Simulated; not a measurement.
# Pr4As4, r2SCAN: a self-consistent calculation at fixed positions

Program: an electronic-structure code (development build), plane waves with its own PAW datasets. The cell is strained, with displaced atoms. It was generated, and needn't be a real material.

## Input

Lengths are in Å, energies in eV and positions fractional. Keys for the starting density, mixing and convergence are left out.

```yaml
crystal:
  lattice:
    - [-3.077144, 6.187471, 3.245221]
    - [2.998914, -2.964526, 6.153794]
    - [2.864586, 2.956005, 0.062904]
  atoms:
    - { symbol: Pr, position: [0.956778, 0.964948, 0.996654] }
    - { symbol: Pr, position: [0.964612, 0.507654, 0.53073] }
    - { symbol: Pr, position: [0.484642, 0.759772, 0.703267] }
    - { symbol: Pr, position: [0.55451, 0.280259, 0.158862] }
    - { symbol: As, position: [0.283474, 0.383616, 0.894115] }
    - { symbol: As, position: [0.246784, 0.887598, 0.387414] }
    - { symbol: As, position: [0.777812, 0.130781, 0.611718] }
    - { symbol: As, position: [0.727158, 0.633771, 0.118098] }
kpoints:
  mp_grid: { grid: [3, 3, 5], shift: [0.0, 0.0, 0.5] }
magnetization:
  spin_polarized: false
scf:
  occupations: { method: fermi_dirac }
  lower_state_search: standard
hamiltonian:
  pseudopotentials: { kind: paw }
  xc: r2scan
basis:
  ecutwfc: 500
```

## Result

- Free energy: -47259.2188 eV per cell, -5907.4023 eV per atom (its zero depends on the PAW datasets)
- Energy extrapolated to zero smearing: -47258.5815 eV per cell
- Valence electrons: 112
- k-points at the start of the run: 23
- Spin: not polarised

Electrons near each atom are the smooth valence density's integral over a sphere (radii in Å: Pr 1.40, As 1.40). The spheres may overlap, only waves up to 11 Å⁻¹ are summed, and the values aren't ionic charges.

| Atom | Electrons |
|---|---|
| Pr 1 | 10.42 |
| Pr 2 | 10.35 |
| Pr 3 | 10.39 |
| Pr 4 | 10.44 |
| As 5 | 14.07 |
| As 6 | 14.16 |
| As 7 | 14.37 |
| As 8 | 14.44 |

Long-wave Fourier components of the smooth valence density, as its integral over the cell times exp(-iG·r), in electrons:

| h k l | d, Å | Re | Im |
|---|---|---|---|
| 0 1 0 | 7.384 | -1.24 | 3.01 |
| 1 0 0 | 7.189 | -2.20 | 7.84 |
| 1 -1 0 | 5.562 | 2.76 | -1.34 |
| 1 1 0 | 4.819 | 8.70 | 0.14 |
| 1 0 1 | 3.999 | -4.31 | 2.84 |
| 0 0 1 | 3.912 | 2.09 | 1.79 |
| 0 2 0 | 3.692 | 0.77 | 5.80 |
| 2 0 0 | 3.595 | -18.8 | 8.42 |
| 1 -1 1 | 3.557 | 6.17 | -4.95 |
| 0 1 1 | 3.532 | -3.85 | -3.83 |
| 1 -2 0 | 3.493 | -17.6 | 0.22 |
| 1 1 1 | 3.477 | -17.8 | 11.3 |
| 2 -1 0 | 3.430 | -4.01 | 0.08 |
| 0 1 -1 | 3.386 | -20.0 | -2.89 |

This state isn't known to be the ground state.
